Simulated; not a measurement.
# RbZn4N3, PBE: a self-consistent calculation at fixed positions

Program: an electronic-structure code (development build), plane waves with its own PAW datasets. The cell is a known structure type with other elements put in, then strained and with its atoms displaced. It was generated, and needn't be a real material.

## Input

Lengths are in Å, energies in eV and positions fractional. Keys for the starting density, mixing and convergence are left out.

```yaml
crystal:
  lattice:
    - [3.756367, 0.014361, -0.053136]
    - [0.014361, 3.741732, -0.021116]
    - [-0.131803, -0.052378, 9.621078]
  atoms:
    - { symbol: Rb, position: [0.986184, 0.981132, 0.505009] }
    - { symbol: Zn, position: [0.980261, 0.538014, 0.144674] }
    - { symbol: Zn, position: [0.473499, 0.981389, 0.162611] }
    - { symbol: Zn, position: [0.989756, 0.521281, 0.836542] }
    - { symbol: Zn, position: [0.503164, 0.047047, 0.852709] }
    - { symbol: "N", position: [0.555293, 0.501378, 0.286422] }
    - { symbol: "N", position: [0.475483, 0.504168, 0.726229] }
    - { symbol: "N", position: [0.977015, 0.996273, 0.985509] }
kpoints:
  mp_grid: { grid: [5, 5, 2], shift: [0.0, 0.0, 0.5] }
magnetization:
  spin_polarized: false
scf:
  occupations: { method: gaussian, width: 0.0462 }
  lower_state_search: "off"
hamiltonian:
  pseudopotentials: { kind: paw }
  xc: pbe
basis:
  ecutwfc: 420
```

## Result

- Free energy: -17692.7603 eV per cell, -2211.5950 eV per atom (its zero depends on the PAW datasets)
- Energy extrapolated to zero smearing: -17692.7603 eV per cell
- Valence electrons: 72
- k-points at the start of the run: 25
- Spin: not polarised

Electrons near each atom are the smooth valence density's integral over a sphere (radii in Å: Rb 1.40, Zn 1.40, N 1.02). The spheres may overlap, only waves up to 11 Å⁻¹ are summed, and the values aren't ionic charges.

| Atom | Electrons |
|---|---|
| Rb 1 | 7.47 |
| Zn 2 | 11.27 |
| Zn 3 | 11.23 |
| Zn 4 | 11.40 |
| Zn 5 | 11.40 |
| N 6 | 4.52 |
| N 7 | 4.61 |
| N 8 | 4.59 |

Long-wave Fourier components of the smooth valence density, as its integral over the cell times exp(-iG·r), in electrons:

| h k l | d, Å | Re | Im |
|---|---|---|---|
| 0 0 1 | 9.618 | 20.7 | 0.93 |
| 0 0 2 | 4.809 | -12.3 | 0.91 |
| 1 0 0 | 3.755 | 1.43 | 2.16 |
| 0 1 0 | 3.741 | 1.00 | 2.69 |
| 1 0 -1 | 3.531 | -0.44 | -1.03 |
| 0 1 -1 | 3.500 | -3.37 | 1.45 |
| 0 1 1 | 3.474 | 3.82 | -0.66 |
| 1 0 1 | 3.466 | 1.12 | 1.46 |
| 0 0 3 | 3.206 | -30.5 | 0.40 |
| 1 0 -2 | 3.000 | 15.4 | 1.80 |
| 0 1 -2 | 2.969 | 9.36 | -1.01 |
| 0 1 2 | 2.938 | 17.5 | 0.36 |
| 1 0 2 | 2.921 | 11.8 | -1.00 |
| 1 1 0 | 2.660 | -18.3 | 2.25 |

This state isn't known to be the ground state.
